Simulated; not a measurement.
# Zn2Ce2, PBE: a self-consistent calculation at fixed positions

Program: an electronic-structure code (development build), plane waves with its own PAW datasets. The cell matches entry 1524573 of the Crystallography Open Database, at 1.027 times its volume per atom.

## Input

Lengths are in Å, energies in eV and positions fractional. Keys for the starting density, mixing and convergence are left out.

```yaml
crystal:
  lattice:
    - [3.73020521, 0.0, 3.73020521]
    - [0.0, 3.73020521, 0.0]
    - [3.73020521, 0.0, -3.73020521]
  atoms:
    - { symbol: Zn, position: [0.0, 0.5, 0.5] }
    - { symbol: Zn, position: [0.5, 0.5, 0.0] }
    - { symbol: Ce, position: [0.0, 0.0, 0.0], spin: 1.0 }
    - { symbol: Ce, position: [0.5, 0.0, 0.5], spin: -1.0 }
kpoints:
  mp_grid: { grid: [4, 5, 4], shift: [0.5, 0.5, 0.5] }
magnetization:
  spin_polarized: true
scf:
  occupations: { method: cold, width: 0.055 }
hamiltonian:
  pseudopotentials: { kind: paw }
  xc: pbe
basis:
  ecutwfc: 420
```

## Result

- Free energy: -19789.9330 eV per cell, -4947.4832 eV per atom (its zero depends on the PAW datasets)
- Energy extrapolated to zero smearing: -19789.9354 eV per cell
- Valence electrons: 48
- k-points at the start of the run: 9
- Spin: collinear
- Total spin moment of the cell: about 0.0 μB

Electrons near each atom are the smooth valence density's integral over a sphere (radii in Å: Zn 1.40, Ce 1.40). The spheres may overlap, only waves up to 11 Å⁻¹ are summed, and the values aren't ionic charges. The spin moments are the program's own, from other spheres that don't overlap.

| Atom | Electrons | Spin moment, μB |
|---|---|---|
| Zn 1 | 11.20 | 0.00 |
| Zn 2 | 11.20 | 0.00 |
| Ce 3 | 9.34 | 0.84 |
| Ce 4 | 9.34 | -0.84 |

Long-wave Fourier components of the smooth valence density, as its integral over the cell times exp(-iG·r), in electrons:

| h k l | d, Å | Re | Im |
|---|---|---|---|
| 0 1 0 | 3.730 | -6.46 | 0.00 |
| 1 0 1 | 3.730 | -6.45 | 0.00 |
| 1 0 -1 | 3.730 | -6.45 | 0.00 |
| 0 0 2 | 2.638 | 22.7 | 0.00 |
| 1 1 1 | 2.638 | 22.7 | 0.00 |
| 1 1 -1 | 2.638 | 22.7 | 0.00 |
| 1 -1 1 | 2.638 | 22.7 | 0.00 |
| 1 -1 -1 | 2.638 | 22.7 | 0.00 |
| 2 0 0 | 2.638 | 22.7 | 0.00 |
| 0 1 2 | 2.154 | -9.08 | 0.00 |
| 0 1 -2 | 2.154 | -9.08 | 0.00 |
| 2 1 0 | 2.154 | -9.08 | 0.00 |
| 2 -1 0 | 2.154 | -9.08 | 0.00 |
| 0 2 0 | 1.865 | 14.2 | 0.00 |

This state isn't known to be the ground state. An open f shell has many self-consistent states, and a run often ends in a higher one.
